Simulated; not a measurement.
# Tb2SO2, a composed functional: a self-consistent calculation at fixed positions

Program: an electronic-structure code (development build), plane waves with its own PAW datasets. The cell is a known structure type with other elements put in, at an estimated volume. It was generated, and needn't be a real material.

## Input

Lengths are in Å, energies in eV and positions fractional. Keys for the starting density, mixing and convergence are left out.

```yaml
crystal:
  lattice:
    - [2.00825094, 3.47839121, 0.0]
    - [-2.00825094, 3.47839121, 0.0]
    - [0.0, 0.0, 6.94373246]
  atoms:
    - { symbol: Tb, position: [0.3333, 0.3334, 0.29], spin: 6.0 }
    - { symbol: Tb, position: [0.6667, 0.6666, 0.71], spin: 6.0 }
    - { symbol: S, position: [0.0, 0.0, 0.0], spin: 0.0 }
    - { symbol: O, position: [0.3333, 0.3334, 0.64], spin: 0.0 }
    - { symbol: O, position: [0.6667, 0.6666, 0.36], spin: 0.0 }
kpoints:
  mp_grid: { grid: [3, 3, 2], shift: [0, 0, 0] }
magnetization:
  spin_polarized: true
scf:
  occupations: { method: gaussian, width: 0.0167 }
hamiltonian:
  pseudopotentials: { kind: paw }
  xc:
    exchange: pbe
    correlation: pbe
    exx: { coeff: 0.297, omega: 0.202 }
basis:
  ecutwfc: 420
```

## Result

The hybrid ran on the mesh above. Its free energy and density were then corrected to a 5×5×3 mesh, by adding the change that a PBE run showed between the two meshes.

- Free energy: -21939.6671 eV per cell, -4387.9334 eV per atom (its zero depends on the PAW datasets)
- Valence electrons: 56
- k-points at the start of the run: 8
- Spin: collinear
- Total spin moment of the cell: about 12.0 μB

Electrons near each atom are the smooth valence density's integral over a sphere (radii in Å: Tb 1.40, S 1.32, O 0.95). The spheres may overlap, only waves up to 11 Å⁻¹ are summed, and the values aren't ionic charges. The spin moments are the program's own, from other spheres that don't overlap.

| Atom | Electrons | Spin moment, μB |
|---|---|---|
| Tb 1 | 16.53 | 5.95 |
| Tb 2 | 16.53 | 5.95 |
| S 3 | 5.35 | -0.02 |
| O 4 | 5.70 | -0.02 |
| O 5 | 5.70 | -0.02 |

Long-wave Fourier components of the smooth valence density, as its integral over the cell times exp(-iG·r), in electrons:

| h k l | d, Å | Re | Im |
|---|---|---|---|
| 0 0 1 | 6.944 | -10.4 | 0.00 |
| 0 1 0 | 3.478 | -14.4 | 0.00 |
| 1 0 0 | 3.478 | -14.4 | 0.00 |
| 1 1 0 | 3.478 | -14.4 | 0.00 |
| 0 0 2 | 3.472 | -20.7 | 0.00 |
| 0 1 1 | 3.110 | -4.57 | 0.00 |
| 0 1 -1 | 3.110 | 22.3 | 0.00 |
| 1 0 1 | 3.110 | -4.58 | 0.00 |
| 1 0 -1 | 3.110 | 22.3 | 0.00 |
| 1 1 1 | 3.110 | 22.3 | 0.00 |
| 1 1 -1 | 3.110 | -4.58 | 0.00 |
| 0 1 2 | 2.457 | 12.3 | 0.00 |
| 0 1 -2 | 2.457 | 9.38 | 0.00 |
| 1 0 2 | 2.457 | 12.3 | 0.00 |

This state isn't known to be the ground state. An open f shell has many self-consistent states, and a run often ends in a higher one.
